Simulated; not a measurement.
# Ru4Te8, PBE: a self-consistent calculation at fixed positions

Program: an electronic-structure code (development build), plane waves with its own PAW datasets. The cell is a slab in vacuum. It was generated, and needn't be a real material.

## Input

Lengths are in Å, energies in eV and positions fractional. Keys for the starting density, mixing and convergence are left out.

```yaml
crystal:
  lattice:
    - [6.388676, 0.0, 0.0]
    - [-0.019429, -6.324768, 0.0]
    - [0.0, 0.0, 21.78207114]
  atoms:
    - { symbol: Ru, position: [0.999507, 0.957858, 0.50003985] }
    - { symbol: Ru, position: [0.48478, 0.980918, 0.63217985] }
    - { symbol: Ru, position: [0.977965, 0.47956, 0.63487563] }
    - { symbol: Ru, position: [0.528248, 0.51869, 0.47460783] }
    - { symbol: Te, position: [0.39165, 0.313542, 0.60415558] }
    - { symbol: Te, position: [0.849459, 0.571765, 0.523555] }
    - { symbol: Te, position: [0.644217, 0.089403, 0.44443088] }
    - { symbol: Te, position: [0.118956, 0.836172, 0.37230791] }
    - { symbol: Te, position: [0.663209, 0.620176, 0.36512437] }
    - { symbol: Te, position: [0.120414, 0.401747, 0.44607004] }
    - { symbol: Te, position: [0.331056, 0.883389, 0.53235633] }
    - { symbol: Te, position: [0.915478, 0.145567, 0.58516928] }
kpoints:
  mp_grid: { grid: [3, 3, 1], shift: [0.5, 0.5, 0.0] }
magnetization:
  spin_polarized: false
scf:
  occupations: { method: fermi_dirac }
hamiltonian:
  pseudopotentials: { kind: paw }
  xc: pbe
basis:
  ecutwfc: 420
efield:
  axis: 3
  dipole_correction: true
```

## Result

- Free energy: -79344.6109 eV per cell, -6612.0509 eV per atom (its zero depends on the PAW datasets)
- Energy extrapolated to zero smearing: -79344.4277 eV per cell
- Valence electrons: 192
- k-points at the start of the run: 5
- Spin: not polarised

Electrons near each atom are the smooth valence density's integral over a sphere (radii in Å: Ru 1.40, Te 1.40). The spheres may overlap, only waves up to 11 Å⁻¹ are summed, and the values aren't ionic charges.

| Atom | Electrons |
|---|---|
| Ru 1 | 15.67 |
| Ru 2 | 15.25 |
| Ru 3 | 15.03 |
| Ru 4 | 15.21 |
| Te 5 | 14.25 |
| Te 6 | 14.40 |
| Te 7 | 14.00 |
| Te 8 | 13.92 |
| Te 9 | 13.95 |
| Te 10 | 14.07 |
| Te 11 | 14.38 |
| Te 12 | 14.41 |

Long-wave Fourier components of the smooth valence density, as its integral over the cell times exp(-iG·r), in electrons:

| h k l | d, Å | Re | Im |
|---|---|---|---|
| 0 0 1 | 21.782 | -161 | 10.3 |
| 0 0 2 | 10.891 | 87.5 | -14.5 |
| 0 0 3 | 7.261 | -14.8 | 10.0 |
| 1 0 0 | 6.389 | 7.16 | 4.35 |
| 0 1 0 | 6.325 | -1.94 | 2.64 |
| 1 0 1 | 6.130 | -1.85 | -4.49 |
| 1 0 -1 | 6.130 | -12.1 | -3.09 |
| 0 1 1 | 6.074 | 21.9 | 4.71 |
| 0 1 -1 | 6.074 | -20.8 | -6.21 |
| 1 0 2 | 5.511 | -0.61 | 2.63 |
| 1 0 -2 | 5.511 | 13.6 | 2.89 |
| 0 1 2 | 5.469 | -25.5 | -11.3 |
| 0 1 -2 | 5.469 | 29.7 | 6.97 |
| 0 0 4 | 5.446 | -21.6 | 0.74 |

This state isn't known to be the ground state.
